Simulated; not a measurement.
# SiTiCo2, revPBE: a self-consistent calculation at fixed positions

Program: an electronic-structure code (development build), plane waves with its own PAW datasets. The cell is a known structure type with other elements put in, at an estimated volume. It was generated, and needn't be a real material.

## Input

Lengths are in Å, energies in eV and positions fractional. Keys for the starting density, mixing and convergence are left out.

```yaml
crystal:
  lattice:
    - [0.0, 2.920163, 2.920163]
    - [2.920163, 0.0, 2.920163]
    - [2.920163, 2.920163, 0.0]
  atoms:
    - { symbol: Si, position: [0.0, 0.0, 0.0] }
    - { symbol: Ti, position: [0.5, 0.5, 0.5] }
    - { symbol: Co, position: [0.25, 0.25, 0.25], spin: 2.57, spin_axis: [0.0, 0.0, 1.0] }
    - { symbol: Co, position: [0.75, 0.75, 0.75], spin: 2.57, spin_axis: [1.0, 0.0, 0.0] }
kpoints:
  mp_grid: { grid: [5, 5, 5], shift: [0.0, 0.0, 0.0] }
magnetization:
  noncollinear: true
  spin_orbit: false
scf:
  occupations: { method: fermi_dirac }
hamiltonian:
  pseudopotentials: { kind: paw }
  xc: revpbe
basis:
  ecutwfc: 420
```

## Result

The moments were held by a constraint that the input above leaves out: spin_locking {"lock_directions": true}.

- Free energy: -13402.4820 eV per cell, -3350.6205 eV per atom (its zero depends on the PAW datasets)
- Energy extrapolated to zero smearing: -13402.4148 eV per cell
- Valence electrons: 50
- k-points at the start of the run: 10
- Spin: spinor wavefunctions
- Total spin moment of the cell: about (0.7, 0.0, 0.7) μB

Electrons near each atom are the smooth valence density's integral over a sphere (radii in Å: Si 1.40, Ti 1.40, Co 1.39). The spheres may overlap, only waves up to 11 Å⁻¹ are summed, and the values aren't ionic charges. The spin moments are the program's own, under a smooth weight round each atom that overlaps its neighbours', so an atom can show some of a neighbour's spin and they needn't add up to the total.

| Atom | Electrons | Spin moment (x, y, z), μB |
|---|---|---|
| Si 1 | 3.75 | 0.02, 0.00, 0.02 |
| Ti 2 | 11.37 | 0.04, 0.00, 0.04 |
| Co 3 | 17.02 | -0.01, 0.00, 0.64 |
| Co 4 | 17.02 | 0.64, 0.00, -0.01 |

Long-wave Fourier components of the smooth valence density, as its integral over the cell times exp(-iG·r), in electrons:

| h k l | d, Å | Re | Im |
|---|---|---|---|
| 0 0 1 | 3.372 | -6.54 | 0.00 |
| 0 1 0 | 3.372 | -6.54 | 0.00 |
| 1 0 0 | 3.372 | -6.54 | 0.00 |
| 1 1 1 | 3.372 | -6.54 | 0.00 |
| 0 1 1 | 2.920 | -16.8 | 0.00 |
| 1 0 1 | 2.920 | -16.8 | 0.00 |
| 1 1 0 | 2.920 | -16.8 | 0.00 |
| 0 1 -1 | 2.065 | 24.6 | 0.00 |
| 1 0 -1 | 2.065 | 24.6 | 0.00 |
| 1 1 2 | 2.065 | 24.6 | 0.00 |
| 1 2 1 | 2.065 | 24.6 | 0.00 |
| 1 -1 0 | 2.065 | 24.6 | 0.00 |
| 2 1 1 | 2.065 | 24.6 | 0.00 |
| 0 1 2 | 1.761 | -4.15 | 0.00 |
